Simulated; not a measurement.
# SmP, PBE: a self-consistent calculation at fixed positions

Program: an electronic-structure code (development build), plane waves with its own PAW datasets. The cell is a known structure type with other elements put in, at an estimated volume. It was generated, and needn't be a real material.

## Input

Lengths are in Å, energies in eV and positions fractional. Keys for the starting density, mixing and convergence are left out.

```yaml
crystal:
  lattice:
    - [0.0, 2.934402, 2.934402]
    - [2.934402, 0.0, 2.934402]
    - [2.934402, 2.934402, 0.0]
  atoms:
    - { symbol: Sm, position: [0.0, 0.0, 0.0] }
    - { symbol: P, position: [0.5, 0.5, 0.5] }
kpoints:
  mp_grid: { grid: [5, 5, 5], shift: [0.0, 0.0, 0.0] }
magnetization:
  spin_polarized: false
scf:
  occupations: { method: fermi_dirac }
  lower_state_search: "off"
hamiltonian:
  pseudopotentials: { kind: paw }
  xc: pbe
basis:
  ecutwfc: 420
```

## Result

- Free energy: -8998.6535 eV per cell, -4499.3268 eV per atom (its zero depends on the PAW datasets)
- Energy extrapolated to zero smearing: -8998.2506 eV per cell
- Valence electrons: 21
- k-points at the start of the run: 10
- Spin: not polarised

Electrons near each atom are the smooth valence density's integral over a sphere (radii in Å: Sm 1.40, P 1.39). The spheres may overlap, only waves up to 11 Å⁻¹ are summed, and the values aren't ionic charges.

| Atom | Electrons |
|---|---|
| Sm 1 | 13.64 |
| P 2 | 4.50 |

Long-wave Fourier components of the smooth valence density, as its integral over the cell times exp(-iG·r), in electrons:

| h k l | d, Å | Re | Im |
|---|---|---|---|
| 0 0 1 | 3.388 | 7.30 | 0.00 |
| 0 1 0 | 3.388 | 7.30 | 0.00 |
| 1 0 0 | 3.388 | 7.30 | 0.00 |
| 1 1 1 | 3.388 | 7.30 | 0.00 |
| 0 1 1 | 2.934 | 10.2 | 0.00 |
| 1 0 1 | 2.934 | 10.2 | 0.00 |
| 1 1 0 | 2.934 | 10.2 | 0.00 |
| 0 1 -1 | 2.075 | 5.80 | 0.00 |
| 1 0 -1 | 2.075 | 5.80 | 0.00 |
| 1 1 2 | 2.075 | 5.80 | 0.00 |
| 1 2 1 | 2.075 | 5.80 | 0.00 |
| 1 -1 0 | 2.075 | 5.80 | 0.00 |
| 2 1 1 | 2.075 | 5.80 | 0.00 |
| 1 1 -1 | 1.770 | 4.03 | 0.00 |

This state isn't known to be the ground state.
